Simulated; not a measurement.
# B5Cu6Yb3, r2SCAN +U: a self-consistent calculation at fixed positions

Program: an electronic-structure code (development build), plane waves with its own PAW datasets. The cell is a known structure type with other elements put in, then strained and with its atoms displaced. It was generated, and needn't be a real material.

## Input

Lengths are in Å, energies in eV and positions fractional. Keys for the starting density, mixing and convergence are left out.

```yaml
crystal:
  lattice:
    - [-1.883293, 4.29894, 5.701533]
    - [3.844193, 3.1e-05, 0.026386]
    - [1.883362, 4.424117, -5.797478]
  atoms:
    - { symbol: B, position: [0.713166, 0.330156, 0.019298] }
    - { symbol: B, position: [0.991892, 0.34084, 0.298477] }
    - { symbol: B, position: [0.316285, 0.579417, 0.984677] }
    - { symbol: B, position: [0.027282, 0.679156, 0.688743] }
    - { symbol: Cu, position: [0.712892, 0.386652, 0.712746] }
    - { symbol: Cu, position: [0.307932, 0.486445, 0.317798] }
    - { symbol: Yb, position: [0.311914, 0.278984, 0.693812] }
    - { symbol: Yb, position: [0.682245, 0.673782, 0.291967] }
    - { symbol: B, position: [0.535331, 0.017032, 0.489326] }
    - { symbol: Cu, position: [0.422757, 0.129087, 0.191974] }
    - { symbol: Cu, position: [0.851491, 0.061881, 0.637717] }
    - { symbol: Cu, position: [0.542229, 0.875556, 0.830185] }
    - { symbol: Cu, position: [0.124062, 0.812536, 0.406799] }
    - { symbol: Yb, position: [0.018909, 0.929702, 0.97113] }
kpoints:
  mp_grid: { grid: [3, 5, 3], shift: [0.0, 0.0, 0.0] }
magnetization:
  spin_polarized: false
scf:
  occupations: { method: fermi_dirac }
hamiltonian:
  pseudopotentials: { kind: paw }
  xc: r2scan
  hubbard:
    projectors: all-electron-ortho-atomic
    sites: [{ species: Yb, l: f, u_eff: 4.6 }]
basis:
  ecutwfc: 500
```

## Result

- Free energy: -81980.2752 eV per cell, -5855.7339 eV per atom (its zero depends on the PAW datasets)
- Energy extrapolated to zero smearing: -81980.1616 eV per cell
- Valence electrons: 201
- k-points at the start of the run: 23
- Spin: not polarised

Electrons near each atom are the smooth valence density's integral over a sphere (radii in Å: B 1.15, Cu 1.40, Yb 1.40). The spheres may overlap, only waves up to 11 Å⁻¹ are summed, and the values aren't ionic charges.

| Atom | Electrons |
|---|---|
| B 1 | 2.34 |
| B 2 | 2.47 |
| B 3 | 2.47 |
| B 4 | 2.53 |
| Cu 5 | 19.15 |
| Cu 6 | 18.85 |
| Yb 7 | 22.29 |
| Yb 8 | 22.25 |
| B 9 | 2.53 |
| Cu 10 | 18.96 |
| Cu 11 | 19.18 |
| Cu 12 | 18.88 |
| Cu 13 | 18.79 |
| Yb 14 | 22.25 |

Eigenvalues of the Hubbard occupation matrices (for one spin):

- Yb 7 4f: 0.97 0.98 0.98 0.99 0.99 0.99 0.99
- Yb 8 4f: 0.98 0.98 0.98 0.99 0.99 0.99 0.99
- Yb 14 4f: 0.98 0.99 0.99 0.99 0.99 0.99 0.99

Long-wave Fourier components of the smooth valence density, as its integral over the cell times exp(-iG·r), in electrons:

| h k l | d, Å | Re | Im |
|---|---|---|---|
| 0 0 1 | 7.028 | -14.0 | 6.91 |
| 1 0 0 | 6.882 | -14.9 | -3.70 |
| 1 0 -1 | 5.761 | 19.7 | -5.02 |
| 1 0 1 | 4.361 | -24.5 | 8.95 |
| 0 1 0 | 3.661 | 17.5 | 1.95 |
| 1 -1 -1 | 3.632 | 13.8 | 1.03 |
| 1 0 -2 | 3.544 | 37.1 | -11.4 |
| 0 1 1 | 3.518 | 48.4 | 22.9 |
| 1 -1 0 | 3.517 | 31.3 | -14.1 |
| 0 0 2 | 3.514 | -50.6 | 10.2 |
| 2 0 -1 | 3.487 | 48.2 | -1.61 |
| 2 0 0 | 3.441 | -12.5 | 1.88 |
| 0 1 -1 | 3.031 | -7.95 | -12.2 |
| 1 1 0 | 3.007 | 6.89 | 18.5 |

This state isn't known to be the ground state.
